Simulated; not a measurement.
# I2Li2O4H8, PBE: a self-consistent calculation at fixed positions

Program: an electronic-structure code (development build), plane waves with its own PAW datasets. The cell is a slab in vacuum. It was generated, and needn't be a real material.

## Input

Lengths are in Å, energies in eV and positions fractional. Keys for the starting density, mixing and convergence are left out.

```yaml
crystal:
  lattice:
    - [11.272092, 0.0, 0.0]
    - [-0.63786, -5.387047, 0.0]
    - [0.0, 0.0, 20.62429573]
  atoms:
    - { symbol: I, position: [0.042684, 0.520453, 0.47784548] }
    - { symbol: I, position: [0.681249, 0.680427, 0.44800719] }
    - { symbol: Li, position: [0.308484, 0.830078, 0.47442654] }
    - { symbol: Li, position: [0.418749, 0.377962, 0.45091625] }
    - { symbol: O, position: [0.894046, 0.010239, 0.56738157] }
    - { symbol: O, position: [0.367053, 0.556742, 0.53147974] }
    - { symbol: O, position: [0.25617, 0.126987, 0.43261844] }
    - { symbol: O, position: [0.474982, 0.071106, 0.49322552] }
    - { symbol: H, position: [0.81555, 0.959709, 0.54249946] }
    - { symbol: H, position: [0.439617, 0.602358, 0.55819892] }
    - { symbol: H, position: [0.925959, 0.154222, 0.54388216] }
    - { symbol: H, position: [0.328634, 0.40136, 0.55476366] }
    - { symbol: H, position: [0.776152, 0.492613, 0.5581826] }
    - { symbol: H, position: [0.473622, 0.073351, 0.54313177] }
    - { symbol: H, position: [0.176486, 0.153641, 0.44430583] }
    - { symbol: H, position: [0.551397, 0.045569, 0.48003516] }
kpoints:
  mp_grid: { grid: [2, 4, 1], shift: [0.0, 0.0, 0.0] }
magnetization:
  spin_polarized: false
scf:
  occupations: { method: fermi_dirac }
hamiltonian:
  pseudopotentials: { kind: paw }
  xc: pbe
basis:
  ecutwfc: 420
efield:
  axis: 3
  dipole_correction: true
  amplitude: -0.146
```

## Result

- Free energy: -17832.2945 eV per cell, -1114.5184 eV per atom (its zero depends on the PAW datasets)
- Energy extrapolated to zero smearing: -17832.1978 eV per cell
- Valence electrons: 72
- k-points at the start of the run: 6
- Spin: not polarised

Electrons near each atom are the smooth valence density's integral over a sphere (radii in Å: I 1.40, Li 1.40, O 0.95, H 0.66). The spheres may overlap, only waves up to 11 Å⁻¹ are summed, and the values aren't ionic charges.

| Atom | Electrons |
|---|---|
| I 1 | 14.99 |
| I 2 | 14.99 |
| Li 3 | 2.87 |
| Li 4 | 2.82 |
| O 5 | 5.90 |
| O 6 | 5.93 |
| O 7 | 5.76 |
| O 8 | 5.98 |
| H 9 | 0.90 |
| H 10 | 0.98 |
| H 11 | 1.10 |
| H 12 | 0.91 |
| H 13 | 0.42 |
| H 14 | 0.90 |
| H 15 | 1.08 |
| H 16 | 1.15 |

Long-wave Fourier components of the smooth valence density, as its integral over the cell times exp(-iG·r), in electrons:

| h k l | d, Å | Re | Im |
|---|---|---|---|
| 0 0 1 | 20.624 | -68.4 | -6.86 |
| 1 0 0 | 11.194 | -0.67 | -0.61 |
| 0 0 2 | 10.312 | 58.5 | 12.7 |
| 1 0 1 | 9.838 | 0.24 | 3.13 |
| 1 0 -1 | 9.838 | 1.20 | -1.14 |
| 1 0 2 | 7.584 | -0.16 | -5.68 |
| 1 0 -2 | 7.584 | -1.52 | 1.56 |
| 0 0 3 | 6.875 | -44.2 | -16.6 |
| 1 0 3 | 5.858 | 0.53 | 7.51 |
| 1 0 -3 | 5.858 | 1.38 | -0.52 |
| 2 0 0 | 5.597 | 2.89 | 0.15 |
| 2 0 1 | 5.402 | -11.5 | 3.78 |
| 2 0 -1 | 5.402 | 4.18 | -3.83 |
| 0 1 0 | 5.387 | -10.3 | 8.59 |

This state isn't known to be the ground state.
